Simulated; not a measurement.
# ClBi2As4H, PBE: a self-consistent calculation at fixed positions

Program: an electronic-structure code (development build), plane waves with its own PAW datasets. The cell is a known structure type with other elements put in, then strained and with its atoms displaced. It was generated, and needn't be a real material.

## Input

Lengths are in Å, energies in eV and positions fractional. Keys for the starting density, mixing and convergence are left out.

```yaml
crystal:
  lattice:
    - [4.037971, -0.015225, -0.086948]
    - [-0.015225, 4.001812, 0.014856]
    - [-0.201151, 0.03437, 9.402609]
  atoms:
    - { symbol: Cl, position: [0.041449, 0.955678, 0.506614] }
    - { symbol: Bi, position: [0.423339, 0.53107, 0.693741] }
    - { symbol: Bi, position: [0.431237, 0.551905, 0.30489] }
    - { symbol: As, position: [0.572345, 0.945634, 0.825803] }
    - { symbol: As, position: [0.032831, 0.488234, 0.822562] }
    - { symbol: As, position: [0.497252, 0.98455, 0.101709] }
    - { symbol: As, position: [0.931944, 0.540606, 0.145699] }
    - { symbol: H, position: [0.918253, 0.05528, 0.994155] }
kpoints:
  mp_grid: { grid: [5, 5, 2], shift: [0.0, 0.5, 0.0] }
magnetization:
  spin_polarized: false
scf:
  occupations: { method: fermi_dirac }
  lower_state_search: "off"
hamiltonian:
  pseudopotentials: { kind: paw }
  xc: pbe
basis:
  ecutwfc: 420
```

## Result

- Free energy: -45301.0524 eV per cell, -5662.6315 eV per atom (its zero depends on the PAW datasets)
- Energy extrapolated to zero smearing: -45300.9996 eV per cell
- Valence electrons: 98
- k-points at the start of the run: 26
- Spin: not polarised

Electrons near each atom are the smooth valence density's integral over a sphere (radii in Å: Cl 1.28, Bi 1.40, As 1.40, H 0.66). The spheres may overlap, only waves up to 11 Å⁻¹ are summed, and the values aren't ionic charges.

| Atom | Electrons |
|---|---|
| Cl 1 | 6.22 |
| Bi 2 | 13.78 |
| Bi 3 | 13.02 |
| As 4 | 14.64 |
| As 5 | 14.86 |
| As 6 | 14.11 |
| As 7 | 14.26 |
| H 8 | 0.54 |

Long-wave Fourier components of the smooth valence density, as its integral over the cell times exp(-iG·r), in electrons:

| h k l | d, Å | Re | Im |
|---|---|---|---|
| 0 0 1 | 9.396 | 17.9 | 5.95 |
| 0 0 2 | 4.698 | -25.3 | -4.47 |
| 1 0 0 | 4.035 | -12.9 | -2.38 |
| 0 1 0 | 4.002 | -14.5 | 13.4 |
| 1 0 -1 | 3.767 | -2.06 | 8.47 |
| 0 1 1 | 3.691 | 6.29 | 2.07 |
| 0 1 -1 | 3.672 | 3.51 | -0.34 |
| 1 0 1 | 3.651 | 1.33 | 8.16 |
| 0 0 3 | 3.132 | -22.2 | -16.4 |
| 1 0 -2 | 3.128 | 7.69 | 1.44 |
| 0 1 2 | 3.057 | 22.8 | -4.62 |
| 0 1 -2 | 3.036 | 21.2 | -3.95 |
| 1 0 2 | 2.998 | 10.4 | 3.27 |
| 1 -1 0 | 2.852 | -18.9 | 12.8 |

This state isn't known to be the ground state.
